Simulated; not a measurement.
# Fe2C2O6, PBE +U: a self-consistent calculation at fixed positions

Program: an electronic-structure code (development build), plane waves with its own PAW datasets. The cell matches entry 9015534 of the Crystallography Open Database, at 1.001 times its volume per atom.

## Input

Lengths are in Å, energies in eV and positions fractional. Keys for the starting density, mixing and convergence are left out.

```yaml
crystal:
  lattice:
    - [2.34776809, 1.35548346, 5.14501324]
    - [-2.34776809, 1.35548346, 5.14501324]
    - [0.0, -2.71096692, 5.14501324]
  atoms:
    - { symbol: Fe, position: [0.0, 0.0, 0.0] }
    - { symbol: Fe, position: [0.5, 0.5, 0.5] }
    - { symbol: C, position: [0.25, 0.25, 0.25] }
    - { symbol: C, position: [0.75, 0.75, 0.75] }
    - { symbol: O, position: [0.5245, 0.9755, 0.25] }
    - { symbol: O, position: [0.25, 0.5245, 0.9755] }
    - { symbol: O, position: [0.9755, 0.25, 0.5245] }
    - { symbol: O, position: [0.4755, 0.0245, 0.75] }
    - { symbol: O, position: [0.75, 0.4755, 0.0245] }
    - { symbol: O, position: [0.0245, 0.75, 0.4755] }
kpoints:
  mp_grid: { grid: [5, 5, 5], shift: [0.5, 0.5, 0.5] }
magnetization:
  spin_polarized: true
scf:
  occupations: { method: fermi_dirac }
hamiltonian:
  pseudopotentials: { kind: paw }
  xc: pbe
  hubbard:
    projectors: all-electron-ortho-atomic
    sites: [{ species: Fe, l: d, u_eff: 2.17 }]
total_charge: 2
basis:
  ecutwfc: 420
```

## Result

- Free energy: -12880.0727 eV per cell, -1288.0073 eV per atom (its zero depends on the PAW datasets)
- Energy extrapolated to zero smearing: -12880.0723 eV per cell
- Valence electrons: 74
- k-points at the start of the run: 63 (the crystal's symmetry wasn't imposed)
- Spin: collinear
- Total spin moment of the cell: about 0.0 μB

Electrons near each atom are the smooth valence density's integral over a sphere (radii in Å: Fe 1.40, C 1.06, O 0.95). The spheres may overlap, only waves up to 11 Å⁻¹ are summed, and the values aren't ionic charges. The spin moments are the program's own, from other spheres that don't overlap.

| Atom | Electrons | Spin moment, μB |
|---|---|---|
| Fe 1 | 14.79 | -4.08 |
| Fe 2 | 14.79 | 4.08 |
| C 3 | 5.82 | 0.00 |
| C 4 | 5.82 | 0.00 |
| O 5 | 5.89 | 0.00 |
| O 6 | 5.89 | 0.00 |
| O 7 | 5.89 | 0.00 |
| O 8 | 5.89 | 0.00 |
| O 9 | 5.89 | 0.00 |
| O 10 | 5.89 | 0.00 |

Long-wave Fourier components of the smooth valence density, as its integral over the cell times exp(-iG·r), in electrons:

| h k l | d, Å | Re | Im |
|---|---|---|---|
| 1 0 1 | 3.598 | 12.6 | 0.00 |
| 0 1 1 | 3.598 | 12.6 | 0.00 |
| 1 1 0 | 3.598 | 12.6 | 0.00 |
| 2 1 1 | 2.799 | 30.7 | 0.00 |
| 1 2 1 | 2.799 | 30.7 | 0.00 |
| 1 1 2 | 2.799 | 30.7 | 0.00 |
| 2 2 2 | 2.572 | -6.91 | 0.00 |
| 1 -1 0 | 2.348 | 12.6 | 0.00 |
| 0 1 -1 | 2.348 | 12.6 | 0.00 |
| 1 0 -1 | 2.348 | 12.6 | 0.00 |
| 2 0 1 | 2.136 | -15.0 | 0.00 |
| 0 2 1 | 2.136 | 15.0 | 0.00 |
| 0 1 2 | 2.136 | -15.0 | 0.00 |
| 1 0 2 | 2.136 | 15.0 | 0.00 |

This state isn't known to be the ground state.
